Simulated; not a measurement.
# SbC2O2, PBE0: a self-consistent calculation at fixed positions

Program: an electronic-structure code (development build), plane waves with its own PAW datasets. The system is an isolated atom, molecule or cluster in a periodic box.

## Input

Lengths are in Å, energies in eV and positions fractional. Keys for the starting density, mixing and convergence are left out.

```yaml
crystal:
  lattice:
    - [12.76911, 0.0, 0.0]
    - [0.0, 10.772831, 0.0]
    - [0.0, 0.0, 7.881359]
  atoms:
    - { symbol: Sb, position: [0.491293486, 0.501115206, 0.491174567] }
    - { symbol: C, position: [0.626304793, 0.404045684, 0.510178824] }
    - { symbol: O, position: [0.71003757, 0.343694454, 0.53021273] }
    - { symbol: C, position: [0.369013218, 0.600989651, 0.47508705] }
    - { symbol: O, position: [0.28996243, 0.656305546, 0.46978727] }
kpoints:
  mp_grid: { grid: [1, 1, 1], shift: [0, 0, 0] }
magnetization:
  spin_polarized: true
scf:
  occupations: { method: fermi_dirac }
hamiltonian:
  pseudopotentials: { kind: paw }
  xc: pbe0
basis:
  ecutwfc: 420
```

## Result

- Free energy: -8115.3616 eV per cell, -1623.0723 eV per atom (its zero depends on the PAW datasets)
- Energy extrapolated to zero smearing: -8115.3615 eV per cell
- Valence electrons: 35
- k-points at the start of the run: 1
- Spin: collinear
- Total spin moment of the cell: about 1.0 μB

Electrons near each atom are the smooth valence density's integral over a sphere (radii in Å: Sb 1.40, C 1.06, O 0.95). The spheres may overlap, only waves up to 11 Å⁻¹ are summed, and the values aren't ionic charges. The spin moments are the program's own, from other spheres that don't overlap.

| Atom | Electrons | Spin moment, μB |
|---|---|---|
| Sb 1 | 13.52 | 0.09 |
| C 2 | 4.30 | 0.07 |
| O 3 | 5.77 | 0.02 |
| C 4 | 4.84 | 0.05 |
| O 5 | 5.94 | 0.02 |

Long-wave Fourier components of the smooth valence density, as its integral over the cell times exp(-iG·r), in electrons:

| h k l | d, Å | Re | Im |
|---|---|---|---|
| 1 0 0 | 12.769 | -22.6 | -0.88 |
| 0 1 0 | 10.773 | -26.9 | 0.11 |
| 1 1 0 | 8.234 | 31.7 | 0.72 |
| 1 -1 0 | 8.234 | 7.02 | 0.83 |
| 0 0 1 | 7.881 | -32.0 | -1.05 |
| 1 0 1 | 6.707 | 17.9 | 1.70 |
| 1 0 -1 | 6.707 | 23.3 | -0.13 |
| 2 0 0 | 6.385 | 2.82 | 1.51 |
| 0 1 1 | 6.361 | 26.8 | 0.83 |
| 0 1 -1 | 6.361 | 22.4 | -1.05 |
| 1 1 1 | 5.694 | -28.3 | -1.61 |
| 1 1 -1 | 5.694 | -30.0 | 0.33 |
| 1 -1 1 | 5.694 | -3.96 | -1.44 |
| 1 -1 -1 | 5.694 | -8.51 | -0.05 |

This state isn't known to be the ground state.
